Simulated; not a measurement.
# F6FeNb, LDA with spin-orbit coupling: a self-consistent calculation at fixed positions

Program: an electronic-structure code (development build), plane waves with its own PAW datasets. The cell is strained, with displaced atoms. It was generated, and needn't be a real material.

## Input

Lengths are in Å, energies in eV and positions fractional. Keys for the starting density, mixing and convergence are left out.

```yaml
crystal:
  lattice:
    - [2.772482, 4.84218, -0.054449]
    - [-2.506849, 4.688817, -0.021615]
    - [-0.117245, -3.215386, 4.773048]
  atoms:
    - { symbol: F, position: [0.36374, 0.144619, 0.272322] }
    - { symbol: F, position: [0.728328, 0.374819, 0.292768] }
    - { symbol: F, position: [0.152901, 0.727441, 0.246642] }
    - { symbol: F, position: [0.63289, 0.812992, 0.715422] }
    - { symbol: F, position: [0.275762, 0.651377, 0.75034] }
    - { symbol: F, position: [0.818106, 0.249314, 0.733339] }
    - { symbol: Fe, position: [0.989621, 0.009355, 0.001691], spin: 4, spin_axis: [0.26386, -0.14428, 0.95371] }
    - { symbol: Nb, position: [0.500318, 0.493903, 0.503008], spin: 1, spin_axis: [0.20302, 0.74961, -0.62997] }
kpoints:
  mp_grid: { grid: [4, 4, 4], shift: [0.5, 0.0, 0.5] }
magnetization:
  noncollinear: true
  spin_orbit: true
scf:
  occupations: { method: fermi_dirac, width: 0.0144 }
hamiltonian:
  pseudopotentials: { kind: paw_fr }
  xc: lda
basis:
  ecutwfc: 420
```

## Result

- Free energy: -13628.9835 eV per cell, -1703.6229 eV per atom (its zero depends on the PAW datasets)
- Energy extrapolated to zero smearing: -13628.9806 eV per cell
- Valence electrons: 71
- k-points at the start of the run: 64
- Spin: spinor wavefunctions
- Total spin moment of the cell: about (-1.0, -1.3, 2.5) μB

Electrons near each atom are the smooth valence density's integral over a sphere (radii in Å: F 0.96, Fe 1.40, Nb 1.40). The spheres may overlap, only waves up to 11 Å⁻¹ are summed, and the values aren't ionic charges. The spin moments are the program's own, under a smooth weight round each atom that overlaps its neighbours', so an atom can show some of a neighbour's spin and they needn't add up to the total.

| Atom | Electrons | Spin moment (x, y, z), μB |
|---|---|---|
| F 1 | 6.71 | -0.02, -0.03, 0.06 |
| F 2 | 6.75 | -0.01, -0.01, 0.01 |
| F 3 | 6.72 | -0.02, -0.03, 0.06 |
| F 4 | 6.77 | -0.01, -0.01, 0.01 |
| F 5 | 6.71 | -0.02, -0.02, 0.04 |
| F 6 | 6.77 | -0.03, -0.04, 0.08 |
| Fe 7 | 15.21 | -1.00, -1.35, 2.67 |
| Nb 8 | 12.61 | 0.11, 0.16, -0.31 |

Long-wave Fourier components of the smooth valence density, as its integral over the cell times exp(-iG·r), in electrons:

| h k l | d, Å | Re | Im |
|---|---|---|---|
| 0 0 1 | 4.747 | -0.31 | 0.10 |
| 1 1 -1 | 4.535 | 1.79 | -0.88 |
| 1 0 0 | 4.463 | 0.22 | 1.32 |
| 0 1 0 | 4.299 | 1.64 | 0.36 |
| 1 0 -1 | 3.972 | 30.2 | -0.33 |
| 1 1 0 | 3.929 | 29.5 | -0.64 |
| 0 1 -1 | 3.803 | 28.0 | 1.17 |
| 1 1 -2 | 2.872 | 9.50 | -0.65 |
| 1 0 1 | 2.820 | 11.8 | -2.86 |
| 0 1 1 | 2.797 | 10.9 | 0.59 |
| 2 1 -1 | 2.789 | 3.51 | 0.88 |
| 1 2 -1 | 2.653 | 4.55 | -3.55 |
| 1 -1 0 | 2.636 | 3.66 | 0.05 |
| 1 0 -2 | 2.459 | 6.54 | 1.65 |

This state isn't known to be the ground state.
